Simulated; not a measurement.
# O8KRu4, r2SCAN: a self-consistent calculation at fixed positions

Program: an electronic-structure code (development build), plane waves with its own PAW datasets. The cell is strained, with displaced atoms. It was generated, and needn't be a real material.

## Input

Lengths are in Å, energies in eV and positions fractional. Keys for the starting density, mixing and convergence are left out.

```yaml
crystal:
  lattice:
    - [-0.004878, 0.000196, 3.088878]
    - [4.880595, -4.874391, 1.536419]
    - [4.884079, 4.872997, -1.551838]
  atoms:
    - { symbol: O, position: [0.123687, 0.411798, 0.700421] }
    - { symbol: O, position: [0.563362, 0.278866, 0.373873] }
    - { symbol: O, position: [0.804023, 0.597385, 0.28774] }
    - { symbol: O, position: [0.408848, 0.731595, 0.606273] }
    - { symbol: K, position: [0.493501, 0.013245, 0.0138] }
    - { symbol: Ru, position: [0.113671, 0.184096, 0.508696] }
    - { symbol: Ru, position: [0.301126, 0.477269, 0.195385] }
    - { symbol: Ru, position: [0.826951, 0.827399, 0.452124] }
    - { symbol: Ru, position: [0.742103, 0.493343, 0.849328] }
    - { symbol: O, position: [0.226167, 0.942522, 0.32158] }
    - { symbol: O, position: [0.182906, 0.65623, 0.933251] }
    - { symbol: O, position: [0.844795, 0.028611, 0.65015] }
    - { symbol: O, position: [0.765862, 0.31324, 0.051291] }
kpoints:
  mp_grid: { grid: [6, 3, 3], shift: [0.0, 0.5, 0.0] }
magnetization:
  spin_polarized: false
scf:
  occupations: { method: fermi_dirac, width: 0.0735 }
  lower_state_search: "off"
hamiltonian:
  pseudopotentials: { kind: paw }
  xc: r2scan
basis:
  ecutwfc: 500
```

## Result

- Free energy: -29645.2430 eV per cell, -2280.4033 eV per atom (its zero depends on the PAW datasets)
- Energy extrapolated to zero smearing: -29645.1601 eV per cell
- Valence electrons: 121
- k-points at the start of the run: 28
- Spin: not polarised

Electrons near each atom are the smooth valence density's integral over a sphere (radii in Å: O 0.95, K 1.40, Ru 1.40). The spheres may overlap, only waves up to 11 Å⁻¹ are summed, and the values aren't ionic charges.

| Atom | Electrons |
|---|---|
| O 1 | 5.83 |
| O 2 | 5.93 |
| O 3 | 5.89 |
| O 4 | 5.68 |
| K 5 | 7.91 |
| Ru 6 | 15.87 |
| Ru 7 | 16.06 |
| Ru 8 | 16.03 |
| Ru 9 | 16.03 |
| O 10 | 5.78 |
| O 11 | 5.69 |
| O 12 | 5.73 |
| O 13 | 5.73 |

Long-wave Fourier components of the smooth valence density, as its integral over the cell times exp(-iG·r), in electrons:

| h k l | d, Å | Re | Im |
|---|---|---|---|
| 0 1 0 | 6.900 | -13.7 | -2.85 |
| 0 0 1 | 6.898 | -13.7 | -6.56 |
| 0 1 1 | 4.882 | -21.8 | -2.95 |
| 0 1 -1 | 4.874 | -22.4 | -0.77 |
| 0 2 0 | 3.450 | 10.6 | 4.72 |
| 0 0 2 | 3.449 | 8.80 | 6.51 |
| 0 2 1 | 3.088 | 27.6 | -0.41 |
| 0 1 2 | 3.087 | 14.7 | -5.19 |
| 0 2 -1 | 3.083 | 17.4 | -2.76 |
| 0 1 -2 | 3.083 | 29.8 | 1.46 |
| 1 0 -1 | 2.948 | -5.21 | -4.70 |
| 1 0 0 | 2.945 | 5.33 | 2.36 |
| 1 1 -1 | 2.945 | -6.94 | 0.39 |
| 1 1 0 | 2.942 | -1.66 | -1.50 |

This state isn't known to be the ground state.
